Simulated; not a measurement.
# H2Rh6Zn2HfSb2, a composed functional: a self-consistent calculation at fixed positions

Program: an electronic-structure code (development build), plane waves with its own PAW datasets. The cell is a stack of two films. It was generated, and needn't be a real material.

## Input

Lengths are in Å, energies in eV and positions fractional. Keys for the starting density, mixing and convergence are left out.

```yaml
crystal:
  lattice:
    - [8.69472, 0.002296, -4.3e-05]
    - [-0.555766, 4.135595, -0.00586]
    - [-3.1e-05, -0.008935, 6.309079]
  atoms:
    - { symbol: H, position: [0.571234, 0.123637, 0.321758] }
    - { symbol: H, position: [0.220864, 0.583986, 0.279223] }
    - { symbol: Rh, position: [0.847424, 0.150729, 0.046965] }
    - { symbol: Rh, position: [0.758941, 0.596593, 0.322121] }
    - { symbol: Rh, position: [0.35502, 0.085543, 0.106367] }
    - { symbol: Rh, position: [0.464455, 0.559614, 0.123403] }
    - { symbol: Rh, position: [0.069066, 0.105163, 0.310832] }
    - { symbol: Rh, position: [0.996736, 0.649288, 0.073497] }
    - { symbol: Zn, position: [0.386948, 0.939845, 0.804118] }
    - { symbol: Zn, position: [0.624662, 0.55848, 0.837328] }
    - { symbol: Hf, position: [0.029592, 0.21332, 0.84084] }
    - { symbol: Sb, position: [0.657966, 0.012565, 0.586559] }
    - { symbol: Sb, position: [0.116585, 0.793105, 0.532739] }
kpoints:
  mp_grid: { grid: [2, 4, 3], shift: [0.5, 0.5, 0.5] }
magnetization:
  spin_polarized: false
scf:
  occupations: { method: fermi_dirac }
  lower_state_search: "off"
hamiltonian:
  pseudopotentials: { kind: paw }
  xc:
    exchange: { pbe: { weight: 1.0, kappa: 0.595, mu: 0.1541 } }
    correlation: lyp
basis:
  ecutwfc: 420
```

## Result

- Free energy: -73137.3939 eV per cell, -5625.9534 eV per atom (its zero depends on the PAW datasets)
- Energy extrapolated to zero smearing: -73137.2260 eV per cell
- Valence electrons: 184
- k-points at the start of the run: 12
- Spin: not polarised

Electrons near each atom are the smooth valence density's integral over a sphere (radii in Å: H 0.66, Rh 1.40, Zn 1.40, Hf 1.40, Sb 1.40). The spheres may overlap, only waves up to 11 Å⁻¹ are summed, and the values aren't ionic charges.

| Atom | Electrons |
|---|---|
| H 1 | 0.57 |
| H 2 | 0.55 |
| Rh 3 | 17.16 |
| Rh 4 | 16.11 |
| Rh 5 | 16.92 |
| Rh 6 | 16.68 |
| Rh 7 | 17.01 |
| Rh 8 | 16.77 |
| Zn 9 | 11.90 |
| Zn 10 | 11.48 |
| Hf 11 | 24.89 |
| Sb 12 | 13.24 |
| Sb 13 | 14.00 |

Long-wave Fourier components of the smooth valence density, as its integral over the cell times exp(-iG·r), in electrons:

| h k l | d, Å | Re | Im |
|---|---|---|---|
| 1 0 0 | 8.618 | 24.6 | 4.40 |
| 0 0 1 | 6.309 | 36.1 | -12.1 |
| 1 0 -1 | 5.091 | 0.02 | -2.24 |
| 1 0 1 | 5.090 | 2.19 | -7.91 |
| 2 0 0 | 4.309 | 30.5 | -6.87 |
| 0 1 0 | 4.136 | 17.1 | -5.87 |
| 1 -1 0 | 3.938 | 12.1 | -1.36 |
| 2 0 -1 | 3.559 | 9.08 | 31.3 |
| 2 0 1 | 3.558 | 45.6 | 48.1 |
| 1 1 0 | 3.549 | 7.55 | -36.9 |
| 0 1 -1 | 3.463 | -17.2 | -30.9 |
| 0 1 1 | 3.454 | -1.22 | -5.48 |
| 1 -1 1 | 3.345 | -16.2 | -6.19 |
| 1 -1 -1 | 3.337 | 24.7 | 24.6 |

This state isn't known to be the ground state.
